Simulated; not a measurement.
# C2As2, a composed functional: a self-consistent calculation at fixed positions

Program: an electronic-structure code (development build), plane waves with its own PAW datasets. The cell is a known structure type with other elements put in, at an estimated volume. It was generated, and needn't be a real material.

## Input

Lengths are in Å, energies in eV and positions fractional. Keys for the starting density, mixing and convergence are left out.

```yaml
crystal:
  lattice:
    - [3.107244, 0.0, 0.0]
    - [0.0, 3.107244, 0.0]
    - [0.0, 0.0, 5.885567]
  atoms:
    - { symbol: C, position: [0.0, 0.5, 0.65] }
    - { symbol: C, position: [0.5, 0.0, 0.35] }
    - { symbol: As, position: [0.0, 0.5, 0.1] }
    - { symbol: As, position: [0.5, 0.0, 0.9] }
kpoints:
  mp_grid: { grid: [4, 4, 2], shift: [0, 0, 0] }
magnetization:
  spin_polarized: false
scf:
  occupations: { method: fermi_dirac }
hamiltonian:
  pseudopotentials: { kind: paw }
  xc:
    exchange: pbe
    correlation: pbe
    exx: { coeff: 0.427, omega: 0.153 }
basis:
  ecutwfc: 420
```

## Result

The hybrid ran on the mesh above. Its free energy and density were then corrected to a 6×6×3 mesh, by adding the change that a PBE run showed between the two meshes.

- Free energy: -10203.6885 eV per cell, -2550.9221 eV per atom (its zero depends on the PAW datasets)
- Valence electrons: 38
- k-points at the start of the run: 12
- Spin: not polarised

Electrons near each atom are the smooth valence density's integral over a sphere (radii in Å: C 1.06, As 1.40). The spheres may overlap, only waves up to 11 Å⁻¹ are summed, and the values aren't ionic charges.

| Atom | Electrons |
|---|---|
| C 1 | 2.99 |
| C 2 | 2.99 |
| As 3 | 14.17 |
| As 4 | 14.17 |

Long-wave Fourier components of the smooth valence density, as its integral over the cell times exp(-iG·r), in electrons:

| h k l | d, Å | Re | Im |
|---|---|---|---|
| 0 0 1 | 5.886 | 17.3 | 0.00 |
| 0 0 2 | 2.943 | 4.87 | 0.00 |
| 0 1 1 | 2.748 | 0.00 | 7.94 |
| 0 1 -1 | 2.748 | 0.00 | -7.94 |
| 1 0 1 | 2.748 | 0.00 | -7.94 |
| 1 0 -1 | 2.748 | 0.00 | 7.94 |
| 1 1 0 | 2.197 | -18.1 | 0.00 |
| 1 -1 0 | 2.197 | -18.1 | 0.00 |
| 0 1 2 | 2.137 | 0.00 | 16.6 |
| 0 1 -2 | 2.137 | 0.00 | -16.6 |
| 1 0 2 | 2.137 | 0.00 | -16.6 |
| 1 0 -2 | 2.137 | 0.00 | 16.6 |
| 1 1 1 | 2.058 | -10.7 | 0.00 |
| 1 1 -1 | 2.058 | -10.7 | 0.00 |

This state isn't known to be the ground state.
